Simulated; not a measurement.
# Cl8Lu4, r2SCAN: a self-consistent calculation at fixed positions

Program: an electronic-structure code (development build), plane waves with its own PAW datasets. The cell is a known structure type with other elements put in, at an estimated volume. It was generated, and needn't be a real material.

## Input

Lengths are in Å, energies in eV and positions fractional. Keys for the starting density, mixing and convergence are left out.

```yaml
crystal:
  lattice:
    - [0.0, 5.439153, 5.439153]
    - [5.439153, 0.0, 5.439153]
    - [5.439153, 5.439153, 0.0]
  atoms:
    - { symbol: Cl, position: [0.62596, 0.62596, 0.62596] }
    - { symbol: Cl, position: [0.12212, 0.62596, 0.62596] }
    - { symbol: Cl, position: [0.62596, 0.62596, 0.12212] }
    - { symbol: Cl, position: [0.62596, 0.12212, 0.62596] }
    - { symbol: Lu, position: [0.36083, 0.36083, 0.36083] }
    - { symbol: Lu, position: [0.91751, 0.36083, 0.36083] }
    - { symbol: Lu, position: [0.36083, 0.36083, 0.91751] }
    - { symbol: Lu, position: [0.36083, 0.91751, 0.36083] }
    - { symbol: Cl, position: [0.11142, 0.11142, 0.11142] }
    - { symbol: Cl, position: [0.66574, 0.11142, 0.11142] }
    - { symbol: Cl, position: [0.11142, 0.11142, 0.66574] }
    - { symbol: Cl, position: [0.11142, 0.66574, 0.11142] }
kpoints:
  mp_grid: { grid: [3, 3, 3], shift: [0.0, 0.0, 0.0] }
magnetization:
  spin_polarized: false
scf:
  occupations: { method: fermi_dirac }
  lower_state_search: "off"
hamiltonian:
  pseudopotentials: { kind: paw }
  xc: r2scan
basis:
  ecutwfc: 500
```

## Result

- Free energy: -67667.3578 eV per cell, -5638.9465 eV per atom (its zero depends on the PAW datasets)
- Energy extrapolated to zero smearing: -67667.2675 eV per cell
- Valence electrons: 156
- k-points at the start of the run: 4
- Spin: not polarised

Electrons near each atom are the smooth valence density's integral over a sphere (radii in Å: Cl 1.28, Lu 1.40). The spheres may overlap, only waves up to 11 Å⁻¹ are summed, and the values aren't ionic charges.

| Atom | Electrons |
|---|---|
| Cl 1 | 6.21 |
| Cl 2 | 6.21 |
| Cl 3 | 6.21 |
| Cl 4 | 6.21 |
| Lu 5 | 22.79 |
| Lu 6 | 22.79 |
| Lu 7 | 22.79 |
| Lu 8 | 22.79 |
| Cl 9 | 6.24 |
| Cl 10 | 6.24 |
| Cl 11 | 6.24 |
| Cl 12 | 6.24 |

Long-wave Fourier components of the smooth valence density, as its integral over the cell times exp(-iG·r), in electrons:

| h k l | d, Å | Re | Im |
|---|---|---|---|
| 0 0 1 | 6.281 | -21.1 | -38.2 |
| 0 1 0 | 6.281 | -21.1 | -38.2 |
| 1 0 0 | 6.281 | -21.1 | -38.2 |
| 1 1 1 | 6.281 | -21.1 | 38.2 |
| 0 1 1 | 5.439 | -12.0 | 0.00 |
| 1 0 1 | 5.439 | -12.0 | 0.00 |
| 1 1 0 | 5.439 | -12.0 | 0.00 |
| 0 1 -1 | 3.846 | 3.31 | 0.00 |
| 1 0 -1 | 3.846 | 3.31 | 0.00 |
| 1 1 2 | 3.846 | 3.31 | 0.00 |
| 1 2 1 | 3.846 | 3.31 | 0.00 |
| 1 -1 0 | 3.846 | 3.31 | 0.00 |
| 2 1 1 | 3.846 | 3.31 | 0.00 |
| 0 1 2 | 3.280 | 26.6 | -20.8 |

This state isn't known to be the ground state.
